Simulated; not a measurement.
# Cs4Se4Na3Li, r2SCAN: a self-consistent calculation at fixed positions

Program: an electronic-structure code (development build), plane waves with its own PAW datasets. The cell is a crystal's, with a point defect. It was generated, and needn't be a real material.

## Input

Lengths are in Å, energies in eV and positions fractional. Keys for the starting density, mixing and convergence are left out.

```yaml
crystal:
  lattice:
    - [9.798425, 0.012896, 0.011263]
    - [0.006448, 4.947921, -0.034584]
    - [0.009127, -0.056049, 7.966755]
  atoms:
    - { symbol: Cs, position: [0.135766, 0.203815, 0.64567] }
    - { symbol: Cs, position: [0.598551, 0.191038, 0.683047] }
    - { symbol: Cs, position: [0.381389, 0.815208, 0.359236] }
    - { symbol: Cs, position: [0.856211, 0.688231, 0.420307] }
    - { symbol: Se, position: [0.113358, 0.310754, 0.196999] }
    - { symbol: Se, position: [0.615735, 0.225032, 0.198266] }
    - { symbol: Se, position: [0.35512, 0.745237, 0.817757] }
    - { symbol: Se, position: [0.850456, 0.762212, 0.815033] }
    - { symbol: Na, position: [0.328256, 0.205929, 0.996755] }
    - { symbol: Li, position: [0.870393, 0.224145, 0.019914] }
    - { symbol: Na, position: [0.130737, 0.756223, 0.045426] }
    - { symbol: Na, position: [0.611126, 0.788872, 0.975776] }
kpoints:
  mp_grid: { grid: [2, 4, 3], shift: [0.0, 0.5, 0.5] }
magnetization:
  spin_polarized: false
scf:
  occupations: { method: fermi_dirac, width: 0.0307 }
  lower_state_search: "off"
hamiltonian:
  pseudopotentials: { kind: paw }
  xc: r2scan
total_charge: -1
basis:
  ecutwfc: 500
```

## Result

- Free energy: -49333.8261 eV per cell, -4111.1522 eV per atom (its zero depends on the PAW datasets)
- Energy extrapolated to zero smearing: -49333.8207 eV per cell
- Valence electrons: 131
- k-points at the start of the run: 12
- Spin: not polarised

Electrons near each atom are the smooth valence density's integral over a sphere (radii in Å: Cs 1.40, Se 1.40, Na 1.40, Li 1.40). The spheres may overlap, only waves up to 11 Å⁻¹ are summed, and the values aren't ionic charges.

| Atom | Electrons |
|---|---|
| Cs 1 | 6.72 |
| Cs 2 | 6.73 |
| Cs 3 | 6.72 |
| Cs 4 | 6.73 |
| Se 5 | 15.12 |
| Se 6 | 15.04 |
| Se 7 | 15.13 |
| Se 8 | 15.08 |
| Na 9 | 8.41 |
| Li 10 | 2.42 |
| Na 11 | 8.41 |
| Na 12 | 8.39 |

Long-wave Fourier components of the smooth valence density, as its integral over the cell times exp(-iG·r), in electrons:

| h k l | d, Å | Re | Im |
|---|---|---|---|
| 1 0 0 | 9.798 | -5.25 | -6.35 |
| 0 0 1 | 7.966 | 30.9 | 1.12 |
| 1 0 1 | 6.188 | -6.87 | -9.04 |
| 1 0 -1 | 6.174 | -1.36 | -3.44 |
| 0 1 0 | 4.947 | 6.12 | 6.44 |
| 2 0 0 | 4.899 | -7.47 | -7.28 |
| 1 1 0 | 4.421 | -14.8 | 4.05 |
| 1 -1 0 | 4.412 | -4.66 | 0.49 |
| 0 1 -1 | 4.230 | 36.1 | -0.16 |
| 2 0 1 | 4.178 | -39.3 | -15.1 |
| 0 1 1 | 4.177 | -31.0 | 11.0 |
| 2 0 -1 | 4.169 | 29.8 | 1.74 |
| 0 0 2 | 3.983 | -18.0 | 1.86 |
| 1 1 -1 | 3.885 | -5.28 | 2.65 |

This state isn't known to be the ground state.
